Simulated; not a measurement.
# Re2Y4Ni4, PBE: a self-consistent calculation at fixed positions

Program: an electronic-structure code (development build), plane waves with its own PAW datasets. The cell is a known structure type with other elements put in, at an estimated volume. It was generated, and needn't be a real material.

## Input

Lengths are in Å, energies in eV and positions fractional. Keys for the starting density, mixing and convergence are left out.

```yaml
crystal:
  lattice:
    - [7.139234, 0.0, 0.0]
    - [0.0, 7.139234, 0.0]
    - [0.0, 0.0, 3.597094]
  atoms:
    - { symbol: Re, position: [0.0, 0.0, 0.0] }
    - { symbol: Re, position: [0.5, 0.5, 0.0] }
    - { symbol: "Y", position: [0.17621, 0.67621, 0.5] }
    - { symbol: "Y", position: [0.32379, 0.17621, 0.5] }
    - { symbol: "Y", position: [0.82379, 0.32379, 0.5] }
    - { symbol: "Y", position: [0.67621, 0.82379, 0.5] }
    - { symbol: Ni, position: [0.3815, 0.8815, 0.0] }
    - { symbol: Ni, position: [0.1185, 0.3815, 0.0] }
    - { symbol: Ni, position: [0.6185, 0.1185, 0.0] }
    - { symbol: Ni, position: [0.8815, 0.6185, 0.0] }
kpoints:
  mp_grid: { grid: [3, 3, 5], shift: [0.5, 0.5, 0.0] }
magnetization:
  spin_polarized: false
scf:
  occupations: { method: fermi_dirac }
  lower_state_search: "off"
hamiltonian:
  pseudopotentials: { kind: paw }
  xc: pbe
basis:
  ecutwfc: 420
```

## Result

- Free energy: -60489.6011 eV per cell, -6048.9601 eV per atom (its zero depends on the PAW datasets)
- Energy extrapolated to zero smearing: -60489.4060 eV per cell
- Valence electrons: 146
- k-points at the start of the run: 9
- Spin: not polarised

Electrons near each atom are the smooth valence density's integral over a sphere (radii in Å: Re 1.40, Y 1.40, Ni 1.38). The spheres may overlap, only waves up to 11 Å⁻¹ are summed, and the values aren't ionic charges.

| Atom | Electrons |
|---|---|
| Re 1 | 13.31 |
| Re 2 | 13.31 |
| Y 3 | 9.03 |
| Y 4 | 9.03 |
| Y 5 | 9.03 |
| Y 6 | 9.03 |
| Ni 7 | 17.76 |
| Ni 8 | 17.76 |
| Ni 9 | 17.76 |
| Ni 10 | 17.76 |

Long-wave Fourier components of the smooth valence density, as its integral over the cell times exp(-iG·r), in electrons:

| h k l | d, Å | Re | Im |
|---|---|---|---|
| 1 1 0 | 5.048 | -17.5 | 0.00 |
| 1 -1 0 | 5.048 | -17.5 | 0.00 |
| 0 0 1 | 3.597 | 53.0 | 0.00 |
| 0 2 0 | 3.570 | 9.00 | 0.00 |
| 2 0 0 | 3.570 | 9.00 | 0.00 |
| 1 2 0 | 3.193 | 21.6 | 0.00 |
| 1 -2 0 | 3.193 | -21.6 | 0.00 |
| 2 1 0 | 3.193 | -21.6 | 0.00 |
| 2 -1 0 | 3.193 | 21.6 | 0.00 |
| 1 1 1 | 2.929 | -9.19 | 0.00 |
| 1 1 -1 | 2.929 | -9.19 | 0.00 |
| 1 -1 1 | 2.929 | -9.19 | 0.00 |
| 1 -1 -1 | 2.929 | -9.19 | 0.00 |
| 0 2 1 | 2.534 | 27.5 | 0.00 |

This state isn't known to be the ground state.
